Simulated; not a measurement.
# CaF6PdLi2PbSiS4, PBEsol: a self-consistent calculation at fixed positions

Program: an electronic-structure code (development build), plane waves with its own PAW datasets. The cell is a stack of two films. It was generated, and needn't be a real material.

## Input

Lengths are in Å, energies in eV and positions fractional. Keys for the starting density, mixing and convergence are left out.

```yaml
crystal:
  lattice:
    - [5.605526, 0.001392, -0.002614]
    - [2.555763, 5.268731, 0.002151]
    - [-0.004544, 0.006167, 9.74875]
  atoms:
    - { symbol: Ca, position: [0.852136, 0.732346, 0.124581] }
    - { symbol: F, position: [0.543777, 0.08188, 0.034446] }
    - { symbol: F, position: [0.554341, 0.919489, 0.286397] }
    - { symbol: F, position: [0.053235, 0.991499, 0.190635] }
    - { symbol: F, position: [0.170815, 0.367659, 0.22964] }
    - { symbol: F, position: [0.763398, 0.302975, 0.368364] }
    - { symbol: F, position: [0.644982, 0.466736, 0.081226] }
    - { symbol: Pd, position: [0.170606, 0.104321, 0.327891], spin: 1.0 }
    - { symbol: Li, position: [0.981296, 0.034545, 0.487932] }
    - { symbol: Li, position: [0.679531, 0.737947, 0.772076] }
    - { symbol: Pb, position: [0.32552, 0.40307, 0.633356] }
    - { symbol: Si, position: [0.037111, 0.092422, 0.915747] }
    - { symbol: S, position: [0.018542, 0.465698, 0.928893] }
    - { symbol: S, position: [0.665896, 0.12082, 0.887171] }
    - { symbol: S, position: [0.239655, 0.930713, 0.701716] }
    - { symbol: S, position: [0.809901, 0.477685, 0.545525] }
kpoints:
  mp_grid: { grid: [4, 4, 2], shift: [0.0, 0.5, 0.5] }
magnetization:
  spin_polarized: true
scf:
  occupations: { method: fermi_dirac }
hamiltonian:
  pseudopotentials: { kind: paw }
  xc: pbesol
basis:
  ecutwfc: 420
```

## Result

- Free energy: -29822.7026 eV per cell, -1863.9189 eV per atom (its zero depends on the PAW datasets)
- Energy extrapolated to zero smearing: -29822.6303 eV per cell
- Valence electrons: 118
- k-points at the start of the run: 16
- Spin: collinear
- Total spin moment of the cell: about 1.8 μB

Electrons near each atom are the smooth valence density's integral over a sphere (radii in Å: Ca 1.40, F 0.96, Pd 1.40, Li 1.40, Pb 1.40, Si 1.40, S 1.32). The spheres may overlap, only waves up to 11 Å⁻¹ are summed, and the values aren't ionic charges. The spin moments are the program's own, from other spheres that don't overlap.

| Atom | Electrons | Spin moment, μB |
|---|---|---|
| Ca 1 | 8.70 | 0.01 |
| F 2 | 6.75 | -0.01 |
| F 3 | 6.69 | 0.07 |
| F 4 | 6.81 | 0.10 |
| F 5 | 6.75 | 0.19 |
| F 6 | 6.64 | 0.20 |
| F 7 | 6.61 | 0.01 |
| Pd 8 | 18.20 | 0.67 |
| Li 9 | 3.68 | 0.01 |
| Li 10 | 2.89 | 0.01 |
| Pb 11 | 11.82 | 0.01 |
| Si 12 | 3.61 | -0.09 |
| S 13 | 5.42 | -0.02 |
| S 14 | 5.94 | -0.03 |
| S 15 | 5.25 | -0.01 |
| S 16 | 5.14 | 0.25 |

Long-wave Fourier components of the smooth valence density, as its integral over the cell times exp(-iG·r), in electrons:

| h k l | d, Å | Re | Im |
|---|---|---|---|
| 0 0 1 | 9.749 | 2.60 | -24.7 |
| 0 1 0 | 5.268 | 9.40 | -22.1 |
| 1 0 0 | 5.043 | 8.18 | -4.05 |
| 0 0 2 | 4.874 | -12.9 | -5.00 |
| 1 1 0 | 4.852 | -10.8 | -11.7 |
| 0 1 1 | 4.637 | -4.39 | -7.35 |
| 0 1 -1 | 4.632 | 8.26 | 25.2 |
| 1 0 -1 | 4.482 | -3.53 | 26.5 |
| 1 0 1 | 4.476 | -1.85 | 4.08 |
| 1 1 -1 | 4.344 | 9.82 | 5.95 |
| 1 1 1 | 4.343 | -24.4 | 16.3 |
| 0 1 2 | 3.580 | -0.20 | 16.4 |
| 0 1 -2 | 3.575 | -25.3 | -19.3 |
| 1 0 -2 | 3.507 | -4.69 | 13.0 |

This state isn't known to be the ground state.
